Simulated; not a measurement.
# SnRb2I6, Hartree-Fock: a self-consistent calculation at fixed positions

Program: an electronic-structure code (development build), plane waves with its own PAW datasets. The cell is strained, with displaced atoms. It was generated, and needn't be a real material.

## Input

Lengths are in Å, energies in eV and positions fractional. Keys for the starting density, mixing and convergence are left out.

```yaml
crystal:
  lattice:
    - [0.060388, 5.869618, 5.840989]
    - [6.163744, -0.019064, 5.920441]
    - [6.01048, 5.795806, 0.134199]
  atoms:
    - { symbol: Sn, position: [0.979419, 0.040639, 0.970804] }
    - { symbol: Rb, position: [0.241867, 0.239049, 0.275002] }
    - { symbol: Rb, position: [0.813102, 0.672539, 0.71262] }
    - { symbol: I, position: [0.766408, 0.261051, 0.238591] }
    - { symbol: I, position: [0.308414, 0.7104, 0.236565] }
    - { symbol: I, position: [0.273513, 0.713346, 0.733148] }
    - { symbol: I, position: [0.750521, 0.224972, 0.777401] }
    - { symbol: I, position: [0.280886, 0.28228, 0.706477] }
    - { symbol: I, position: [0.732829, 0.811061, 0.284689] }
kpoints:
  mp_grid: { grid: [2, 2, 2], shift: [0, 0, 0] }
magnetization:
  spin_polarized: false
scf:
  occupations: { method: gaussian, width: 0.0444 }
hamiltonian:
  pseudopotentials: { kind: paw }
  xc: hf
basis:
  ecutwfc: 420
```

## Result

The hybrid ran on the mesh above. Its free energy and density were then corrected to a 3×3×3 mesh, by adding the change that a PBE run showed between the two meshes.

- Free energy: -57128.5479 eV per cell, -6347.6164 eV per atom (its zero depends on the PAW datasets)
- Valence electrons: 134
- k-points at the start of the run: 8
- Spin: not polarised

Electrons near each atom are the smooth valence density's integral over a sphere (radii in Å: Sn 1.40, Rb 1.40, I 1.40). The spheres may overlap, only waves up to 11 Å⁻¹ are summed, and the values aren't ionic charges.

| Atom | Electrons |
|---|---|
| Sn 1 | 11.88 |
| Rb 2 | 7.42 |
| Rb 3 | 7.44 |
| I 4 | 15.08 |
| I 5 | 15.08 |
| I 6 | 15.08 |
| I 7 | 15.19 |
| I 8 | 15.03 |
| I 9 | 15.09 |

Long-wave Fourier components of the smooth valence density, as the integral over the cell of the density times exp(-iG·r), in electrons:

| h k l | d, Å | Re | Im |
|---|---|---|---|
| 0 1 0 | 6.907 | 5.45 | -4.97 |
| 1 1 1 | 6.881 | 15.4 | -1.06 |
| 1 0 0 | 6.789 | 4.51 | 1.93 |
| 0 0 1 | 6.676 | 5.01 | 1.48 |
| 0 1 1 | 6.053 | 26.0 | -12.5 |
| 1 0 1 | 5.841 | 27.0 | 10.5 |
| 1 1 0 | 5.811 | 28.0 | 5.86 |
| 1 2 1 | 4.270 | -0.10 | 17.8 |
| 1 -1 0 | 4.237 | -5.39 | 20.1 |
| 1 1 2 | 4.170 | -8.05 | -3.61 |
| 2 1 1 | 4.140 | -2.16 | 13.5 |
| 1 0 -1 | 4.118 | -4.46 | 0.93 |
| 0 1 -1 | 4.099 | -3.32 | -0.01 |
| 0 2 1 | 3.675 | 24.3 | -4.80 |

This state isn't known to be the ground state.
